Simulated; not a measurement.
# BeTi, PBEsol: a self-consistent calculation at fixed positions

Program: an electronic-structure code (development build), plane waves with its own PAW datasets. The cell is a known structure type with other elements put in, at an estimated volume. It was generated, and needn't be a real material.

## Input

Lengths are in Å, energies in eV and positions fractional. Keys for the starting density, mixing and convergence are left out.

```yaml
crystal:
  lattice:
    - [2.833508, 0.0, 0.0]
    - [0.0, 2.833508, 0.0]
    - [0.0, 0.0, 2.833508]
  atoms:
    - { symbol: Be, position: [0.0, 0.0, 0.0] }
    - { symbol: Ti, position: [0.5, 0.5, 0.5] }
kpoints:
  mp_grid: { grid: [6, 6, 6], shift: [0.0, 0.0, 0.0] }
magnetization:
  spin_polarized: false
scf:
  occupations: { method: methfessel_paxton, width: 0.0109 }
  lower_state_search: "off"
hamiltonian:
  pseudopotentials: { kind: paw }
  xc: pbesol
basis:
  ecutwfc: 420
```

## Result

- Free energy: -2564.4824 eV per cell, -1282.2412 eV per atom (its zero depends on the PAW datasets)
- Energy extrapolated to zero smearing: -2564.4824 eV per cell
- Valence electrons: 14
- k-points at the start of the run: 20
- Spin: not polarised

Electrons near each atom are the smooth valence density's integral over a sphere (radii in Å: Be 1.31, Ti 1.40). The spheres may overlap, only waves up to 11 Å⁻¹ are summed, and the values aren't ionic charges.

| Atom | Electrons |
|---|---|
| Be 1 | 2.33 |
| Ti 2 | 11.25 |

Long-wave Fourier components of the smooth valence density, as its integral over the cell times exp(-iG·r), in electrons:

| h k l | d, Å | Re | Im |
|---|---|---|---|
| 0 0 1 | 2.833 | -6.41 | 0.00 |
| 0 1 0 | 2.833 | -6.41 | 0.00 |
| 1 0 0 | 2.833 | -6.41 | 0.00 |
| 0 1 1 | 2.004 | 4.84 | 0.00 |
| 0 1 -1 | 2.004 | 4.84 | 0.00 |
| 1 0 1 | 2.004 | 4.84 | 0.00 |
| 1 0 -1 | 2.004 | 4.84 | 0.00 |
| 1 1 0 | 2.004 | 4.84 | 0.00 |
| 1 -1 0 | 2.004 | 4.84 | 0.00 |
| 1 1 1 | 1.636 | -3.66 | 0.00 |
| 1 1 -1 | 1.636 | -3.66 | 0.00 |
| 1 -1 1 | 1.636 | -3.66 | 0.00 |
| 1 -1 -1 | 1.636 | -3.66 | 0.00 |
| 0 0 2 | 1.417 | 2.66 | 0.00 |

This state isn't known to be the ground state.
